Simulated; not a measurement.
# CuVO2, a composed functional: a self-consistent calculation at fixed positions

Program: an electronic-structure code (development build), plane waves with its own PAW datasets. The cell is a known structure type with other elements put in, at an estimated volume. It was generated, and needn't be a real material.

## Input

Lengths are in Å, energies in eV and positions fractional. Keys for the starting density, mixing and convergence are left out.

```yaml
crystal:
  lattice:
    - [0.689649, -2.797199, 0.0]
    - [0.689649, -1.31358, -2.469582]
    - [5.327876, 2.797199, 0.0]
  atoms:
    - { symbol: Cu, position: [0.0, 0.0, 0.0], spin: 1.0 }
    - { symbol: V, position: [0.0, 0.5, 0.5], spin: -2.0 }
    - { symbol: O, position: [0.222, 0.889, 0.333], spin: 0.0 }
    - { symbol: O, position: [0.778, 0.111, 0.667], spin: 0.0 }
kpoints:
  mp_grid: { grid: [5, 4, 2], shift: [0, 0, 0] }
magnetization:
  spin_polarized: true
scf:
  occupations: { method: fermi_dirac }
hamiltonian:
  pseudopotentials: { kind: paw }
  xc:
    exchange: hjs_pbesol
    correlation: pbesol
    exx: { coeff: 0.182, omega: 0.213 }
basis:
  ecutwfc: 420
```

## Result

The hybrid ran on the mesh above. Its free energy and density were then corrected to a 7×7×3 mesh, by adding the change that a PBEsol run showed between the two meshes.

- Free energy: -10611.6301 eV per cell, -2652.9075 eV per atom (its zero depends on the PAW datasets)
- Valence electrons: 44
- Spin: collinear
- Total spin moment of the cell: about -2.0 μB

Electrons near each atom are the smooth valence density's integral over a sphere (radii in Å: Cu 1.40, V 1.40, O 0.95). The spheres may overlap, only waves up to 11 Å⁻¹ are summed, and the values aren't ionic charges. The spin moments are the program's own, from other spheres that don't overlap.

| Atom | Electrons | Spin moment, μB |
|---|---|---|
| Cu 1 | 18.68 | -0.03 |
| V 2 | 13.63 | -1.43 |
| O 3 | 5.87 | -0.02 |
| O 4 | 5.87 | -0.02 |

Long-wave Fourier components of the smooth valence density, as its integral over the cell times exp(-iG·r), in electrons:

| h k l | d, Å | Re | Im |
|---|---|---|---|
| 0 0 1 | 5.783 | 0.72 | 0.00 |
| 0 0 2 | 2.892 | 18.0 | 0.00 |
| 0 1 0 | 2.470 | 12.0 | 0.00 |
| 1 0 -1 | 2.470 | 12.0 | 0.00 |
| 1 1 0 | 2.470 | 11.9 | 0.00 |
| 0 1 1 | 2.398 | 21.2 | 0.00 |
| 1 0 0 | 2.398 | 21.2 | 0.00 |
| 1 1 -1 | 2.398 | 21.2 | 0.00 |
| 1 0 -2 | 2.163 | 12.0 | 0.00 |
| 0 1 -1 | 2.163 | 12.0 | 0.00 |
| 1 1 1 | 2.163 | 12.1 | 0.00 |
| 0 1 2 | 2.026 | -0.07 | 0.00 |
| 1 0 1 | 2.026 | -0.08 | 0.00 |
| 1 1 -2 | 2.026 | -0.06 | 0.00 |

This state isn't known to be the ground state.
